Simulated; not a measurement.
# Bi2CO5, PBE: a self-consistent calculation at fixed positions

Program: an electronic-structure code (development build), plane waves with its own PAW datasets. The cell is disordered. It was generated, and needn't be a real material.

## Input

Lengths are in Å, energies in eV and positions fractional. Keys for the starting density, mixing and convergence are left out.

```yaml
crystal:
  lattice:
    - [4.212432, 0.568678, 0.49558]
    - [0.579576, 4.850114, -0.031057]
    - [-0.593481, -0.824418, 5.137137]
  atoms:
    - { symbol: Bi, position: [0.930474, 0.742938, 0.895258] }
    - { symbol: Bi, position: [0.430588, 0.728547, 0.45856] }
    - { symbol: C, position: [0.006997, 0.443007, 0.426486] }
    - { symbol: O, position: [0.347248, 0.255333, 0.651588] }
    - { symbol: O, position: [0.786624, 0.291003, 0.691161] }
    - { symbol: O, position: [0.553589, 0.213495, 0.216135] }
    - { symbol: O, position: [0.160087, 0.089678, 0.182483] }
    - { symbol: O, position: [0.864312, 0.975768, 0.404118] }
kpoints:
  mp_grid: { grid: [4, 4, 4], shift: [0.5, 0.0, 0.0] }
magnetization:
  spin_polarized: false
scf:
  occupations: { method: fermi_dirac }
  lower_state_search: "off"
hamiltonian:
  pseudopotentials: { kind: paw }
  xc: pbe
basis:
  ecutwfc: 420
```

## Result

- Free energy: -27859.8968 eV per cell, -3482.4871 eV per atom (its zero depends on the PAW datasets)
- Energy extrapolated to zero smearing: -27859.8205 eV per cell
- Valence electrons: 64
- k-points at the start of the run: 32
- Spin: not polarised

Electrons near each atom are the smooth valence density's integral over a sphere (radii in Å: Bi 1.40, C 1.06, O 0.95). The spheres may overlap, only waves up to 11 Å⁻¹ are summed, and the values aren't ionic charges.

| Atom | Electrons |
|---|---|
| Bi 1 | 12.61 |
| Bi 2 | 12.69 |
| C 3 | 3.22 |
| O 4 | 5.37 |
| O 5 | 5.35 |
| O 6 | 5.33 |
| O 7 | 5.38 |
| O 8 | 5.41 |

Long-wave Fourier components of the smooth valence density, as the integral over the cell of the density times exp(-iG·r), in electrons:

| h k l | d, Å | Re | Im |
|---|---|---|---|
| 0 0 1 | 5.153 | -11.0 | -1.10 |
| 0 1 0 | 4.657 | 4.46 | 3.26 |
| 1 0 0 | 4.144 | 2.33 | 1.86 |
| 0 1 -1 | 3.806 | 3.70 | 8.62 |
| 1 1 0 | 3.568 | 1.72 | 4.30 |
| 1 0 1 | 3.271 | 5.92 | 7.67 |
| 1 0 -1 | 3.189 | 14.1 | -1.86 |
| 0 1 1 | 3.186 | -0.22 | -6.35 |
| 1 1 -1 | 3.102 | -2.20 | 11.6 |
| 1 1 1 | 2.789 | -9.46 | 3.74 |
| 1 -1 0 | 2.773 | 2.88 | -4.17 |
| 1 -1 1 | 2.577 | 7.44 | -14.5 |
| 0 0 2 | 2.577 | -0.34 | 3.96 |
| 0 1 -2 | 2.445 | 15.4 | 15.4 |

This state isn't known to be the ground state.
